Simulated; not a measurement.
# Ge4La4, PBE: a self-consistent calculation at fixed positions

Program: an electronic-structure code (development build), plane waves with its own PAW datasets. The cell is strained, with displaced atoms. It was generated, and needn't be a real material.

## Input

Lengths are in Å, energies in eV and positions fractional. Keys for the starting density, mixing and convergence are left out.

```yaml
crystal:
  lattice:
    - [4.630148, 0.023183, -0.008847]
    - [2.280072, -7.026567, 0.003377]
    - [0.013089, 0.007644, -6.887212]
  atoms:
    - { symbol: Ge, position: [0.36255, 0.203394, 0.42526] }
    - { symbol: Ge, position: [0.558781, 0.771409, 0.94088] }
    - { symbol: Ge, position: [0.6025, 0.793581, 0.559708] }
    - { symbol: Ge, position: [0.423359, 0.189064, 0.041551] }
    - { symbol: La, position: [0.05328, 0.901009, 0.262445] }
    - { symbol: La, position: [0.983916, 0.08671, 0.748981] }
    - { symbol: La, position: [0.261, 0.5486, 0.741534] }
    - { symbol: La, position: [0.734375, 0.444849, 0.240005] }
kpoints:
  mp_grid: { grid: [4, 3, 3], shift: [0.0, 0.0, 0.0] }
magnetization:
  spin_polarized: false
scf:
  occupations: { method: fermi_dirac }
  lower_state_search: "off"
hamiltonian:
  pseudopotentials: { kind: paw }
  xc: pbe
basis:
  ecutwfc: 420
```

## Result

- Free energy: -42186.4699 eV per cell, -5273.3087 eV per atom (its zero depends on the PAW datasets)
- Energy extrapolated to zero smearing: -42186.3715 eV per cell
- Valence electrons: 100
- k-points at the start of the run: 19
- Spin: not polarised

Electrons near each atom are the smooth valence density's integral over a sphere (radii in Å: Ge 1.40, La 1.40). The spheres may overlap, only waves up to 11 Å⁻¹ are summed, and the values aren't ionic charges.

| Atom | Electrons |
|---|---|
| Ge 1 | 12.92 |
| Ge 2 | 12.97 |
| Ge 3 | 12.95 |
| Ge 4 | 12.92 |
| La 5 | 8.23 |
| La 6 | 8.23 |
| La 7 | 8.25 |
| La 8 | 8.23 |

Long-wave Fourier components of the smooth valence density, as its integral over the cell times exp(-iG·r), in electrons:

| h k l | d, Å | Re | Im |
|---|---|---|---|
| 0 1 0 | 7.038 | 11.8 | 1.12 |
| 0 0 1 | 6.887 | 0.32 | 0.27 |
| 0 1 -1 | 4.928 | 12.5 | -0.04 |
| 0 1 1 | 4.917 | -14.2 | -1.50 |
| 1 0 0 | 4.411 | -26.2 | -4.59 |
| 1 1 0 | 4.385 | -16.7 | -5.79 |
| 1 0 1 | 3.722 | -5.01 | 0.15 |
| 1 0 -1 | 3.707 | -4.59 | 1.59 |
| 1 1 1 | 3.704 | 7.15 | 0.43 |
| 1 1 -1 | 3.694 | 0.09 | -1.44 |
| 0 2 0 | 3.519 | -23.7 | -4.25 |
| 0 0 2 | 3.444 | 11.3 | 2.74 |
| 1 -1 0 | 3.312 | 16.9 | -0.31 |
| 1 2 0 | 3.279 | 15.7 | 3.67 |

This state isn't known to be the ground state.
